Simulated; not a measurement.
# SeHo, PBE: a self-consistent calculation at fixed positions

Program: an electronic-structure code (development build), plane waves with its own PAW datasets. The cell is a known structure type with other elements put in, then strained and with its atoms displaced. It was generated, and needn't be a real material.

## Input

Lengths are in Å, energies in eV and positions fractional. Keys for the starting density, mixing and convergence are left out.

```yaml
crystal:
  lattice:
    - [0.017733, 2.737899, 2.81873]
    - [2.805987, -0.004812, 2.841274]
    - [2.800749, 2.755206, 0.000426]
  atoms:
    - { symbol: Se, position: [0.473897, 0.500474, 0.493328] }
    - { symbol: Ho, position: [0.025684, 0.006668, 0.993442] }
kpoints:
  mp_grid: { grid: [6, 6, 6], shift: [0.0, 0.5, 0.5] }
magnetization:
  spin_polarized: false
scf:
  occupations: { method: fermi_dirac }
  lower_state_search: "off"
hamiltonian:
  pseudopotentials: { kind: paw }
  xc: pbe
basis:
  ecutwfc: 420
```

## Result

- Free energy: -16789.7182 eV per cell, -8394.8591 eV per atom (its zero depends on the PAW datasets)
- Energy extrapolated to zero smearing: -16789.3994 eV per cell
- Valence electrons: 37
- k-points at the start of the run: 108
- Spin: not polarised

Electrons near each atom are the smooth valence density's integral over a sphere (radii in Å: Se 1.40, Ho 1.40). The spheres may overlap, only waves up to 11 Å⁻¹ are summed, and the values aren't ionic charges.

| Atom | Electrons |
|---|---|
| Se 1 | 15.33 |
| Ho 2 | 19.14 |

Long-wave Fourier components of the smooth valence density, as its integral over the cell times exp(-iG·r), in electrons:

| h k l | d, Å | Re | Im |
|---|---|---|---|
| 0 1 0 | 3.234 | 2.82 | -0.57 |
| 1 1 1 | 3.227 | 2.88 | -4.64 |
| 0 0 1 | 3.227 | 2.82 | 0.11 |
| 1 0 0 | 3.200 | 2.78 | -4.16 |
| 1 1 0 | 2.830 | 23.2 | -0.95 |
| 0 1 1 | 2.794 | 23.4 | 0.40 |
| 1 0 1 | 2.749 | 22.8 | 0.58 |
| 1 2 1 | 1.996 | 16.8 | -0.36 |
| 1 0 -1 | 1.980 | 16.8 | -0.93 |
| 0 1 -1 | 1.980 | 16.9 | -1.12 |
| 1 1 2 | 1.964 | 16.5 | 0.74 |
| 2 1 1 | 1.964 | 15.8 | -0.19 |
| 1 -1 0 | 1.955 | 16.6 | 0.17 |
| 1 2 0 | 1.707 | 0.93 | -2.86 |

This state isn't known to be the ground state.
